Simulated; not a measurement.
# Li12Cl11, r2SCAN: a self-consistent calculation at fixed positions

Program: an electronic-structure code (development build), plane waves with its own PAW datasets. The cell is a crystal's, with a point defect. It was generated, and needn't be a real material.

## Input

Lengths are in Å, energies in eV and positions fractional. Keys for the starting density, mixing and convergence are left out.

```yaml
crystal:
  lattice:
    - [0.0, 5.18133117, 5.18133117]
    - [5.18133117, 0.0, 5.18133117]
    - [7.77199676, 7.77199676, 0.0]
  atoms:
    - { symbol: Li, position: [0.0, 0.0, 0.0] }
    - { symbol: Li, position: [0.0, 0.0, 0.333333333] }
    - { symbol: Li, position: [0.0, 0.0, 0.666666667], spin: 0.1667 }
    - { symbol: Li, position: [0.0, 0.5, 0.0], spin: 0.1667 }
    - { symbol: Li, position: [0.0, 0.5, 0.333333333] }
    - { symbol: Li, position: [0.0, 0.5, 0.666666667], spin: 0.1667 }
    - { symbol: Li, position: [0.5, 0.0, 0.0], spin: 0.1667 }
    - { symbol: Li, position: [0.5, 0.0, 0.333333333] }
    - { symbol: Li, position: [0.5, 0.0, 0.666666667], spin: 0.1667 }
    - { symbol: Li, position: [0.5, 0.5, 0.0], spin: 0.1667 }
    - { symbol: Li, position: [0.5, 0.5, 0.333333333] }
    - { symbol: Li, position: [0.5, 0.5, 0.666666667] }
    - { symbol: Cl, position: [0.25, 0.25, 0.166666667] }
    - { symbol: Cl, position: [0.25, 0.25, 0.5] }
    - { symbol: Cl, position: [0.25, 0.25, 0.833333333] }
    - { symbol: Cl, position: [0.25, 0.75, 0.166666667] }
    - { symbol: Cl, position: [0.25, 0.75, 0.5] }
    - { symbol: Cl, position: [0.25, 0.75, 0.833333333] }
    - { symbol: Cl, position: [0.75, 0.25, 0.166666667] }
    - { symbol: Cl, position: [0.75, 0.25, 0.5] }
    - { symbol: Cl, position: [0.75, 0.25, 0.833333333] }
    - { symbol: Cl, position: [0.75, 0.75, 0.166666667] }
    - { symbol: Cl, position: [0.75, 0.75, 0.5] }
kpoints:
  mp_grid: { grid: [3, 3, 2], shift: [0.0, 0.0, 0.5] }
magnetization:
  spin_polarized: true
scf:
  occupations: { method: fermi_dirac, width: 0.0806 }
hamiltonian:
  pseudopotentials: { kind: paw }
  xc: r2scan
basis:
  ecutwfc: 500
```

## Result

- Free energy: -14424.8708 eV per cell, -627.1683 eV per atom (its zero depends on the PAW datasets)
- Energy extrapolated to zero smearing: -14424.8691 eV per cell
- Valence electrons: 113
- k-points at the start of the run: 6
- Spin: collinear
- Total spin moment of the cell: about -1.0 μB

Electrons near each atom are the smooth valence density's integral over a sphere (radii in Å: Li 1.40, Cl 1.28). The spheres may overlap, only waves up to 11 Å⁻¹ are summed, and the values aren't ionic charges. The spin moments are the program's own, from other spheres that don't overlap.

| Atom | Electrons | Spin moment, μB |
|---|---|---|
| Li 1 | 2.58 | 0.00 |
| Li 2 | 2.58 | 0.00 |
| Li 3 | 2.52 | -0.02 |
| Li 4 | 2.52 | -0.02 |
| Li 5 | 2.58 | 0.00 |
| Li 6 | 2.52 | -0.02 |
| Li 7 | 2.52 | -0.02 |
| Li 8 | 2.58 | 0.00 |
| Li 9 | 2.52 | -0.02 |
| Li 10 | 2.52 | -0.02 |
| Li 11 | 2.58 | 0.00 |
| Li 12 | 2.58 | 0.00 |
| Cl 13 | 6.28 | 0.00 |
| Cl 14 | 6.28 | 0.00 |
| Cl 15 | 6.27 | -0.02 |
| Cl 16 | 6.27 | -0.01 |
| Cl 17 | 6.27 | -0.01 |
| Cl 18 | 6.27 | -0.02 |
| Cl 19 | 6.27 | -0.01 |
| Cl 20 | 6.27 | -0.01 |
| Cl 21 | 6.27 | -0.02 |
| Cl 22 | 6.27 | -0.01 |
| Cl 23 | 6.27 | -0.01 |

Long-wave Fourier components of the smooth valence density, as its integral over the cell times exp(-iG·r), in electrons:

| h k l | d, Å | Re | Im |
|---|---|---|---|
| 0 0 1 | 8.974 | -3.23 | -5.60 |
| 1 1 1 | 6.346 | 2.99 | 5.18 |
| 0 1 1 | 5.983 | 5.08 | -2.93 |
| 1 0 1 | 5.983 | 5.08 | -2.93 |
| 0 1 0 | 5.983 | 0.00 | -5.86 |
| 1 0 0 | 5.983 | 0.00 | -5.86 |
| 1 1 2 | 5.181 | -2.76 | 4.79 |
| 1 1 0 | 5.181 | 5.53 | 0.00 |
| 0 0 2 | 4.487 | 2.56 | -4.43 |
| 0 1 2 | 4.353 | 4.35 | 2.51 |
| 1 0 2 | 4.353 | 4.35 | 2.51 |
| 0 1 -1 | 4.353 | -4.34 | -2.51 |
| 1 0 -1 | 4.353 | -4.34 | -2.51 |
| 1 1 3 | 3.664 | -4.37 | 0.00 |

This state isn't known to be the ground state.
